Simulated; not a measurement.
# Ge2Li2Al2, r2SCAN: a self-consistent calculation at fixed positions

Program: an electronic-structure code (development build), plane waves with its own PAW datasets. The cell is strained, with displaced atoms. It was generated, and needn't be a real material.

## Input

Lengths are in Å, energies in eV and positions fractional. Keys for the starting density, mixing and convergence are left out.

```yaml
crystal:
  lattice:
    - [-3.031391, 0.005425, 3.027475]
    - [3.0373, -0.006028, 3.033384]
    - [-0.011452, 6.06535, -0.000603]
  atoms:
    - { symbol: Ge, position: [0.937076, 0.925583, 0.48448] }
    - { symbol: Ge, position: [0.49079, 0.527248, 0.03934] }
    - { symbol: Li, position: [0.990551, 0.479797, 0.78705] }
    - { symbol: Li, position: [0.547646, 0.044379, 0.189435] }
    - { symbol: Al, position: [0.948542, 0.49294, 0.257847] }
    - { symbol: Al, position: [0.6029, 0.034256, 0.726176] }
kpoints:
  mp_grid: { grid: [4, 4, 3], shift: [0.5, 0.0, 0.0] }
magnetization:
  spin_polarized: false
scf:
  occupations: { method: gaussian, width: 0.029 }
  lower_state_search: "off"
hamiltonian:
  pseudopotentials: { kind: paw }
  xc: r2scan
basis:
  ecutwfc: 500
```

## Result

- Free energy: -10096.4071 eV per cell, -1682.7345 eV per atom (its zero depends on the PAW datasets)
- Energy extrapolated to zero smearing: -10096.4071 eV per cell
- Valence electrons: 40
- k-points at the start of the run: 24
- Spin: not polarised

Electrons near each atom are the smooth valence density's integral over a sphere (radii in Å: Ge 1.40, Li 1.40, Al 1.40). The spheres may overlap, only waves up to 11 Å⁻¹ are summed, and the values aren't ionic charges.

| Atom | Electrons |
|---|---|
| Ge 1 | 13.35 |
| Ge 2 | 13.16 |
| Li 3 | 2.79 |
| Li 4 | 3.08 |
| Al 5 | 2.17 |
| Al 6 | 2.17 |

Long-wave Fourier components of the smooth valence density, as the integral over the cell of the density times exp(-iG·r), in electrons:

| h k l | d, Å | Re | Im |
|---|---|---|---|
| 0 0 1 | 6.065 | 0.78 | -4.25 |
| 0 1 0 | 4.293 | -1.10 | 5.96 |
| 1 0 0 | 4.284 | -0.62 | 5.82 |
| 0 1 -1 | 3.509 | -20.1 | -2.81 |
| 1 0 1 | 3.503 | -19.7 | -0.52 |
| 0 1 1 | 3.499 | -18.7 | -3.76 |
| 1 0 -1 | 3.495 | -20.7 | -8.47 |
| 1 -1 0 | 3.034 | 14.8 | 1.75 |
| 0 0 2 | 3.033 | 14.4 | -3.33 |
| 1 1 0 | 3.030 | 12.0 | 7.24 |
| 1 -1 1 | 2.718 | -1.36 | -0.47 |
| 1 1 -1 | 2.711 | 0.65 | -4.72 |
| 1 1 1 | 2.711 | 3.32 | -10.7 |
| 1 -1 -1 | 2.710 | -1.62 | 5.65 |

This state isn't known to be the ground state.
